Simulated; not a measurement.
# Ti2O4, LDA +U with spin-orbit coupling: a self-consistent calculation at fixed positions

Program: an electronic-structure code (development build), plane waves with its own PAW datasets. The cell is strained, with displaced atoms. It was generated, and needn't be a real material.

## Input

Lengths are in Å, energies in eV and positions fractional. Keys for the starting density, mixing and convergence are left out.

```yaml
crystal:
  lattice:
    - [-1.90922969, 1.88352294, 4.73093299]
    - [1.87542331, -1.87069362, 4.7123964]
    - [1.9070007, 1.86846463, -4.72583364]
  atoms:
    - { symbol: Ti, position: [0.99902459, 0.0195713, 0.01386652], spin: 1, spin_axis: [0.35134, 0.34424, -0.87067] }
    - { symbol: Ti, position: [0.75354369, 0.24525762, 0.49490503], spin: 1, spin_axis: [0.35134, 0.34424, -0.87067] }
    - { symbol: O, position: [0.17935019, 0.17991195, 0.00353124] }
    - { symbol: O, position: [0.9323172, 0.42946187, 0.50265033] }
    - { symbol: O, position: [0.55893383, 0.06572053, 0.48500564] }
    - { symbol: O, position: [0.82941968, 0.82301619, 0.00041332] }
kpoints:
  mp_grid: { grid: [5, 5, 7], shift: [0.0, 0.0, 0.0] }
magnetization:
  noncollinear: true
  spin_orbit: true
scf:
  occupations: { method: fermi_dirac }
hamiltonian:
  pseudopotentials: { kind: paw_fr }
  xc: lda
  hubbard:
    projectors: all-electron-ortho-atomic
    sites: [{ species: Ti, l: d, u_eff: 1.51 }]
basis:
  ecutwfc: 420
```

## Result

- Free energy: -7123.3977 eV per cell, -1187.2330 eV per atom (its zero depends on the PAW datasets)
- Energy extrapolated to zero smearing: -7123.3977 eV per cell
- Valence electrons: 48
- k-points at the start of the run: 175
- Spin: spinor wavefunctions, with every site's spin moment under 0.01 μB

Electrons near each atom are the smooth valence density's integral over a sphere (radii in Å: Ti 1.40, O 0.95). The spheres may overlap, only waves up to 11 Å⁻¹ are summed, and the values aren't ionic charges.

| Atom | Electrons |
|---|---|
| Ti 1 | 13.35 |
| Ti 2 | 12.99 |
| O 3 | 5.92 |
| O 4 | 5.90 |
| O 5 | 5.89 |
| O 6 | 5.91 |

Eigenvalues of the Hubbard occupation matrices (spin and orbital together):

- Ti 1 3d: 0.13 0.13 0.21 0.21 0.21 0.21 0.26 0.26 0.35 0.35
- Ti 2 3d: 0.12 0.12 0.21 0.21 0.22 0.22 0.26 0.26 0.35 0.35

Long-wave Fourier components of the smooth valence density, as its integral over the cell times exp(-iG·r), in electrons:

| h k l | d, Å | Re | Im |
|---|---|---|---|
| 1 1 -1 | 4.722 | 0.45 | 0.14 |
| 1 0 -1 | 3.520 | 12.0 | -11.6 |
| 0 1 0 | 3.503 | 12.5 | -13.0 |
| 1 0 0 | 3.490 | 12.5 | 11.7 |
| 0 1 -1 | 3.484 | 12.4 | 12.2 |
| 1 -1 0 | 2.665 | -0.04 | 0.94 |
| 0 0 1 | 2.662 | 0.00 | -1.21 |
| 2 1 -2 | 2.428 | -1.24 | -0.88 |
| 2 1 -1 | 2.415 | -2.12 | 1.66 |
| 1 2 -1 | 2.411 | -1.53 | -2.11 |
| 1 2 -2 | 2.408 | -1.62 | 1.35 |
| 2 2 -2 | 2.361 | 7.86 | -0.52 |
| 2 0 -1 | 2.328 | 2.36 | 0.23 |
| 1 1 -2 | 2.322 | 2.78 | 0.21 |

This state isn't known to be the ground state.
